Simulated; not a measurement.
# Cu4Si4Ho4, PBE: a self-consistent calculation at fixed positions

Program: an electronic-structure code (development build), plane waves with its own PAW datasets. The cell is strained, with displaced atoms. It was generated, and needn't be a real material.

## Input

Lengths are in Å, energies in eV and positions fractional. Keys for the starting density, mixing and convergence are left out.

```yaml
crystal:
  lattice:
    - [6.282641, 3.657766, 0.014916]
    - [-2.088499, 3.647869, 0.015146]
    - [4.185365, 0.035924, 7.384631]
  atoms:
    - { symbol: Cu, position: [0.06728, 0.609642, 0.261283] }
    - { symbol: Cu, position: [0.533205, 0.122413, 0.23579] }
    - { symbol: Cu, position: [0.491054, 0.801345, 0.725749] }
    - { symbol: Cu, position: [0.94068, 0.404728, 0.765132] }
    - { symbol: Si, position: [0.239744, 0.44381, 0.771155] }
    - { symbol: Si, position: [0.797821, 0.902607, 0.769749] }
    - { symbol: Si, position: [0.200773, 0.110894, 0.275976] }
    - { symbol: Si, position: [0.693177, 0.662692, 0.246243] }
    - { symbol: Ho, position: [0.98435, 0.938515, 0.018272] }
    - { symbol: Ho, position: [0.528684, 0.492208, 0.991975] }
    - { symbol: Ho, position: [0.244736, 0.815538, 0.492638] }
    - { symbol: Ho, position: [0.778605, 0.275118, 0.506863] }
kpoints:
  mp_grid: { grid: [3, 5, 3], shift: [0.0, 0.0, 0.5] }
magnetization:
  spin_polarized: false
scf:
  occupations: { method: fermi_dirac }
  lower_state_search: "off"
hamiltonian:
  pseudopotentials: { kind: paw }
  xc: pbe
basis:
  ecutwfc: 420
```

## Result

- Free energy: -74316.0577 eV per cell, -6193.0048 eV per atom (its zero depends on the PAW datasets)
- Energy extrapolated to zero smearing: -74314.7008 eV per cell
- Valence electrons: 176
- k-points at the start of the run: 23
- Spin: not polarised

Electrons near each atom are the smooth valence density's integral over a sphere (radii in Å: Cu 1.40, Si 1.40, Ho 1.40). The spheres may overlap, only waves up to 11 Å⁻¹ are summed, and the values aren't ionic charges.

| Atom | Electrons |
|---|---|
| Cu 1 | 18.71 |
| Cu 2 | 18.82 |
| Cu 3 | 18.59 |
| Cu 4 | 19.02 |
| Si 5 | 3.47 |
| Si 6 | 3.54 |
| Si 7 | 3.64 |
| Si 8 | 3.41 |
| Ho 9 | 19.06 |
| Ho 10 | 19.01 |
| Ho 11 | 19.05 |
| Ho 12 | 18.98 |

Long-wave Fourier components of the smooth valence density, as its integral over the cell times exp(-iG·r), in electrons:

| h k l | d, Å | Re | Im |
|---|---|---|---|
| 0 0 1 | 7.385 | -0.41 | -1.49 |
| 1 0 1 | 6.533 | -12.9 | 6.06 |
| 1 0 0 | 6.512 | 2.82 | 6.59 |
| 1 0 2 | 4.084 | 8.22 | 10.2 |
| 1 0 -1 | 4.069 | 7.74 | 8.22 |
| 0 1 0 | 4.050 | -6.14 | 10.4 |
| 0 1 -1 | 4.035 | -0.65 | 12.9 |
| 0 0 2 | 3.692 | -7.71 | -2.73 |
| 1 1 0 | 3.650 | 25.5 | -6.37 |
| 2 0 1 | 3.635 | 24.6 | -4.67 |
| 1 -1 1 | 3.627 | 22.6 | 1.72 |
| 1 1 1 | 3.283 | 48.1 | 19.0 |
| 2 0 2 | 3.267 | -43.9 | 1.97 |
| 1 1 -1 | 3.261 | -49.3 | 14.2 |

This state isn't known to be the ground state.
